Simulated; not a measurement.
# O6CdV2, PBE +U: a self-consistent calculation at fixed positions

Program: an electronic-structure code (development build), plane waves with its own PAW datasets. The cell matches entry 1527174 of the Crystallography Open Database, at 1.003 times its volume per atom.

## Input

Lengths are in Å, energies in eV and positions fractional. Keys for the starting density, mixing and convergence are left out.

```yaml
crystal:
  lattice:
    - [0.0, 3.571177, 0.0]
    - [4.683667, -1.785588, 0.0]
    - [2.617078, 0.0, -6.477502]
  atoms:
    - { symbol: O, position: [0.306, 0.612, 0.5623] }
    - { symbol: O, position: [0.694, 0.388, 0.4377] }
    - { symbol: Cd, position: [0.0, 0.0, 0.0] }
    - { symbol: V, position: [0.188, 0.376, 0.3603] }
    - { symbol: V, position: [0.812, 0.624, 0.6397] }
    - { symbol: O, position: [0.331, 0.662, 0.1265] }
    - { symbol: O, position: [0.669, 0.338, 0.8735] }
    - { symbol: O, position: [0.027, 0.054, 0.3024] }
    - { symbol: O, position: [0.973, 0.946, 0.6976] }
kpoints:
  mp_grid: { grid: [5, 4, 3], shift: [0.5, 0.0, 0.5] }
magnetization:
  spin_polarized: true
scf:
  occupations: { method: fermi_dirac }
hamiltonian:
  pseudopotentials: { kind: paw }
  xc: pbe
  hubbard:
    projectors: all-electron-ortho-atomic
    sites: [{ species: V, l: d, u_eff: 1.76 }, { species: O, l: p, u_eff: 0.0 }]
    v: [{ species: [V, O], l: [d, p], v: 1.04, r_cut: 2.016 }]
basis:
  ecutwfc: 420
```

## Result

- Free energy: -17487.5936 eV per cell, -1943.0660 eV per atom (its zero depends on the PAW datasets)
- Energy extrapolated to zero smearing: -17487.5936 eV per cell
- Valence electrons: 82
- k-points at the start of the run: 31
- Spin: collinear, with every site's spin moment under 0.01 μB

Electrons near each atom are the smooth valence density's integral over a sphere (radii in Å: O 0.95, Cd 1.40, V 1.40). The spheres may overlap, only waves up to 11 Å⁻¹ are summed, and the values aren't ionic charges.

| Atom | Electrons |
|---|---|
| O 1 | 5.76 |
| O 2 | 5.76 |
| Cd 3 | 18.65 |
| V 4 | 14.20 |
| V 5 | 14.20 |
| O 6 | 5.69 |
| O 7 | 5.69 |
| O 8 | 5.68 |
| O 9 | 5.68 |

Long-wave Fourier components of the smooth valence density, as its integral over the cell times exp(-iG·r), in electrons:

| h k l | d, Å | Re | Im |
|---|---|---|---|
| 0 0 1 | 6.478 | -2.82 | 0.00 |
| 0 1 1 | 4.462 | 15.3 | 0.00 |
| 0 1 0 | 4.343 | -1.72 | 0.00 |
| 1 0 0 | 3.303 | 22.2 | 0.00 |
| 1 -1 0 | 3.303 | 22.2 | 0.00 |
| 0 1 2 | 3.243 | 30.4 | 0.00 |
| 0 0 2 | 3.239 | 9.88 | 0.00 |
| 1 0 1 | 3.128 | -9.17 | 0.00 |
| 1 -1 -1 | 3.128 | -9.17 | 0.00 |
| 0 1 -1 | 3.108 | 30.2 | 0.00 |
| 1 0 -1 | 2.786 | 20.9 | 0.00 |
| 1 -1 1 | 2.786 | 20.9 | 0.00 |
| 1 -1 -2 | 2.497 | 4.57 | 0.00 |
| 1 0 2 | 2.497 | 4.57 | 0.00 |

This state isn't known to be the ground state.
